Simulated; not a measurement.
# Rh2BaB2, LDA with spin-orbit coupling: a self-consistent calculation at fixed positions

Program: an electronic-structure code (development build), plane waves with its own PAW datasets. The cell matches entry 7209430 of the Crystallography Open Database, at 0.986 times its volume per atom.

## Input

Lengths are in Å, energies in eV and positions fractional. Keys for the starting density, mixing and convergence are left out.

```yaml
crystal:
  lattice:
    - [-1.94813682, 1.94813682, 5.59809432]
    - [1.94813682, -1.94813682, 5.59809432]
    - [1.94813682, 1.94813682, -5.59809432]
  atoms:
    - { symbol: Rh, position: [0.75, 0.25, 0.5], spin: 1, spin_axis: [0.31224, 0.31224, -0.89723] }
    - { symbol: Rh, position: [0.25, 0.75, 0.5], spin: 1, spin_axis: [0.31224, 0.31224, -0.89723] }
    - { symbol: Ba, position: [0.0, 0.0, 0.0] }
    - { symbol: B, position: [0.319, 0.319, 0.0] }
    - { symbol: B, position: [0.681, 0.681, 0.0] }
kpoints:
  mp_grid: { grid: [5, 5, 6], shift: [0.0, 0.0, 0.5] }
magnetization:
  noncollinear: true
  spin_orbit: true
scf:
  occupations: { method: gaussian, width: 0.0583 }
hamiltonian:
  pseudopotentials: { kind: paw_fr }
  xc: lda
basis:
  ecutwfc: 420
```

## Result

- Free energy: -18646.9323 eV per cell, -3729.3865 eV per atom (its zero depends on the PAW datasets)
- Energy extrapolated to zero smearing: -18646.9309 eV per cell
- Valence electrons: 50
- k-points at the start of the run: 45
- Spin: spinor wavefunctions, with every site's spin moment under 0.01 μB

Electrons near each atom are the smooth valence density's integral over a sphere (radii in Å: Rh 1.40, Ba 1.40, B 1.15). The spheres may overlap, only waves up to 11 Å⁻¹ are summed, and the values aren't ionic charges.

| Atom | Electrons |
|---|---|
| Rh 1 | 16.76 |
| Rh 2 | 16.76 |
| Ba 3 | 7.40 |
| B 4 | 3.02 |
| B 5 | 3.02 |

Long-wave Fourier components of the smooth valence density, as its integral over the cell times exp(-iG·r), in electrons:

| h k l | d, Å | Re | Im |
|---|---|---|---|
| 1 1 -1 | 5.598 | -25.6 | 0.00 |
| 0 1 0 | 3.680 | 3.23 | 0.00 |
| 0 1 -1 | 3.680 | 3.23 | 0.00 |
| 1 0 0 | 3.680 | 3.23 | 0.00 |
| 1 0 -1 | 3.680 | 3.23 | 0.00 |
| 2 2 -2 | 2.799 | 22.4 | 0.00 |
| 0 0 1 | 2.755 | -14.6 | 0.00 |
| 1 -1 0 | 2.755 | -14.6 | 0.00 |
| 1 2 -2 | 2.695 | 4.85 | 0.00 |
| 1 2 -1 | 2.695 | 4.85 | 0.00 |
| 2 1 -2 | 2.695 | 4.85 | 0.00 |
| 2 1 -1 | 2.695 | 4.85 | 0.00 |
| 0 2 -1 | 2.472 | 18.7 | 0.00 |
| 1 1 0 | 2.472 | 18.7 | 0.00 |

This state isn't known to be the ground state.
